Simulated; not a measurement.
# Pd, a composed functional: a self-consistent calculation at fixed positions

Program: an electronic-structure code (development build), plane waves with its own PAW datasets. The system is an isolated atom, molecule or cluster in a periodic box.

## Input

Lengths are in Å, energies in eV and positions fractional. Keys for the starting density, mixing and convergence are left out.

```yaml
crystal:
  lattice:
    - [10.484383, 0.0, 0.0]
    - [0.0, 10.484383, 0.0]
    - [0.0, 0.0, 10.484383]
  atoms:
    - { symbol: Pd, position: [0.5, 0.5, 0.5], spin: 2.0 }
kpoints:
  mp_grid: { grid: [1, 1, 1], shift: [0, 0, 0] }
magnetization:
  spin_polarized: true
scf:
  occupations: { method: fermi_dirac }
hamiltonian:
  pseudopotentials: { kind: paw }
  xc:
    exchange: pbe
    correlation: pbe
    exx: { coeff: 0.14, omega: 0.236 }
basis:
  ecutwfc: 420
```

## Result

- Free energy: -6970.8780 eV per cell, -6970.8780 eV per atom (its zero depends on the PAW datasets)
- Valence electrons: 18
- k-points at the start of the run: 1
- Spin: collinear, with every site's spin moment under 0.01 μB

Electrons near each atom are the smooth valence density's integral over a sphere (radii in Å: Pd 1.40). The spheres may overlap, only waves up to 11 Å⁻¹ are summed, and the values aren't ionic charges.

| Atom | Electrons |
|---|---|
| Pd 1 | 17.03 |

Long-wave Fourier components of the smooth valence density, as its integral over the cell times exp(-iG·r), in electrons:

| h k l | d, Å | Re | Im |
|---|---|---|---|
| 0 0 1 | 10.484 | -17.3 | 0.00 |
| 0 1 0 | 10.484 | -17.3 | 0.00 |
| 1 0 0 | 10.484 | -17.3 | 0.00 |
| 0 1 1 | 7.414 | 16.7 | 0.00 |
| 0 1 -1 | 7.414 | 16.7 | 0.00 |
| 1 0 1 | 7.414 | 16.7 | 0.00 |
| 1 0 -1 | 7.414 | 16.7 | 0.00 |
| 1 1 0 | 7.414 | 16.7 | 0.00 |
| 1 -1 0 | 7.414 | 16.7 | 0.00 |
| 1 1 1 | 6.053 | -16.1 | 0.00 |
| 1 1 -1 | 6.053 | -16.1 | 0.00 |
| 1 -1 1 | 6.053 | -16.1 | 0.00 |
| 1 -1 -1 | 6.053 | -16.1 | 0.00 |
| 0 0 2 | 5.242 | 15.5 | 0.00 |

This state isn't known to be the ground state.
